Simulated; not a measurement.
# V2F6, PBE: a self-consistent calculation at fixed positions

Program: an electronic-structure code (development build), plane waves with its own PAW datasets. The cell is a slab in vacuum. It was generated, and needn't be a real material.

## Input

Lengths are in Å, energies in eV and positions fractional. Keys for the starting density, mixing and convergence are left out.

```yaml
crystal:
  lattice:
    - [5.085139, 0.0, 0.0]
    - [2.486573, -4.345494, 0.0]
    - [0.0, 0.0, 14.510585]
  atoms:
    - { symbol: V, position: [0.966966, 0.951831, 0.042664] }
    - { symbol: V, position: [0.31068, 0.292668, 0.191251] }
    - { symbol: F, position: [0.396796, 0.953724, 0.26225] }
    - { symbol: F, position: [0.985392, 0.575155, 0.258007] }
    - { symbol: F, position: [0.59106, 0.353865, 0.25311] }
    - { symbol: F, position: [0.25366, 0.617201, 0.107998] }
    - { symbol: F, position: [0.641418, 0.009122, 0.111667] }
    - { symbol: F, position: [0.03134, 0.228886, 0.111024] }
kpoints:
  mp_grid: { grid: [4, 4, 1], shift: [0.0, 0.0, 0.0] }
magnetization:
  spin_polarized: false
scf:
  occupations: { method: fermi_dirac }
  lower_state_search: "off"
hamiltonian:
  pseudopotentials: { kind: paw }
  xc: pbe
basis:
  ecutwfc: 420
```

## Result

- Free energy: -10675.1143 eV per cell, -1334.3893 eV per atom (its zero depends on the PAW datasets)
- Energy extrapolated to zero smearing: -10674.8915 eV per cell
- Valence electrons: 68
- k-points at the start of the run: 10
- Spin: not polarised

Electrons near each atom are the smooth valence density's integral over a sphere (radii in Å: V 1.40, F 0.96). The spheres may overlap, only waves up to 11 Å⁻¹ are summed, and the values aren't ionic charges.

| Atom | Electrons |
|---|---|
| V 1 | 12.74 |
| V 2 | 13.38 |
| F 3 | 6.62 |
| F 4 | 6.63 |
| F 5 | 6.63 |
| F 6 | 6.76 |
| F 7 | 6.76 |
| F 8 | 6.74 |

Long-wave Fourier components of the smooth valence density, as its integral over the cell times exp(-iG·r), in electrons:

| h k l | d, Å | Re | Im |
|---|---|---|---|
| 0 0 1 | 14.511 | 31.5 | -49.3 |
| 0 0 2 | 7.255 | -15.2 | -31.5 |
| 0 0 3 | 4.837 | -8.58 | -0.72 |
| 1 0 0 | 4.414 | 4.26 | -9.60 |
| 1 1 0 | 4.364 | -2.43 | 13.7 |
| 0 1 0 | 4.346 | 6.08 | -9.24 |
| 1 0 1 | 4.223 | 0.56 | 0.31 |
| 1 0 -1 | 4.223 | 19.1 | -6.71 |
| 1 1 1 | 4.179 | 14.5 | 18.0 |
| 1 1 -1 | 4.179 | -2.01 | 1.23 |
| 0 1 1 | 4.163 | 0.03 | -0.86 |
| 0 1 -1 | 4.163 | 19.7 | -4.10 |
| 1 0 2 | 3.771 | 7.87 | 2.46 |
| 1 0 -2 | 3.771 | 21.6 | 11.7 |

This state isn't known to be the ground state.
